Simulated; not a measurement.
# Ce2Ga2, a composed functional: a self-consistent calculation at fixed positions

Program: an electronic-structure code (development build), plane waves with its own PAW datasets. The cell is a known structure type with other elements put in, at an estimated volume. It was generated, and needn't be a real material.

## Input

Lengths are in Å, energies in eV and positions fractional. Keys for the starting density, mixing and convergence are left out.

```yaml
crystal:
  lattice:
    - [4.46209642, 0.0, 0.0]
    - [2.23104821, -5.63207532, 0.0]
    - [0.0, 0.0, -4.22457507]
  atoms:
    - { symbol: Ce, position: [0.138, 0.724, 0.75] }
    - { symbol: Ce, position: [0.862, 0.276, 0.25] }
    - { symbol: Ga, position: [0.417, 0.166, 0.75] }
    - { symbol: Ga, position: [0.583, 0.834, 0.25] }
kpoints:
  mp_grid: { grid: [4, 3, 4], shift: [0.0, 0.0, 0.0] }
magnetization:
  spin_polarized: false
scf:
  occupations: { method: fermi_dirac, width: 0.0721 }
  lower_state_search: "off"
hamiltonian:
  pseudopotentials: { kind: paw }
  xc: { exchange: b88, correlation: lyp }
basis:
  ecutwfc: 420
```

## Result

- Free energy: -20776.9537 eV per cell, -5194.2384 eV per atom (its zero depends on the PAW datasets)
- Energy extrapolated to zero smearing: -20776.8252 eV per cell
- Valence electrons: 50
- k-points at the start of the run: 21
- Spin: not polarised

Electrons near each atom are the smooth valence density's integral over a sphere (radii in Å: Ce 1.40, Ga 1.40). The spheres may overlap, only waves up to 11 Å⁻¹ are summed, and the values aren't ionic charges.

| Atom | Electrons |
|---|---|
| Ce 1 | 9.34 |
| Ce 2 | 9.34 |
| Ga 3 | 12.10 |
| Ga 4 | 12.10 |

Long-wave Fourier components of the smooth valence density, as its integral over the cell times exp(-iG·r), in electrons:

| h k l | d, Å | Re | Im |
|---|---|---|---|
| 0 1 0 | 5.632 | 8.82 | 0.00 |
| 1 0 0 | 4.149 | -9.32 | 0.00 |
| 1 1 0 | 4.149 | -9.33 | 0.00 |
| 0 1 1 | 3.380 | 6.12 | 0.00 |
| 0 1 -1 | 3.380 | -6.12 | 0.00 |
| 1 0 1 | 2.960 | 15.8 | 0.00 |
| 1 0 -1 | 2.960 | -15.8 | 0.00 |
| 1 1 1 | 2.960 | -15.8 | 0.00 |
| 1 1 -1 | 2.960 | 15.8 | 0.00 |
| 1 2 0 | 2.873 | -7.30 | 0.00 |
| 1 -1 0 | 2.873 | -7.30 | 0.00 |
| 0 2 0 | 2.816 | -16.6 | 0.00 |
| 1 2 1 | 2.376 | -18.5 | 0.00 |
| 1 2 -1 | 2.376 | 18.5 | 0.00 |

This state isn't known to be the ground state.
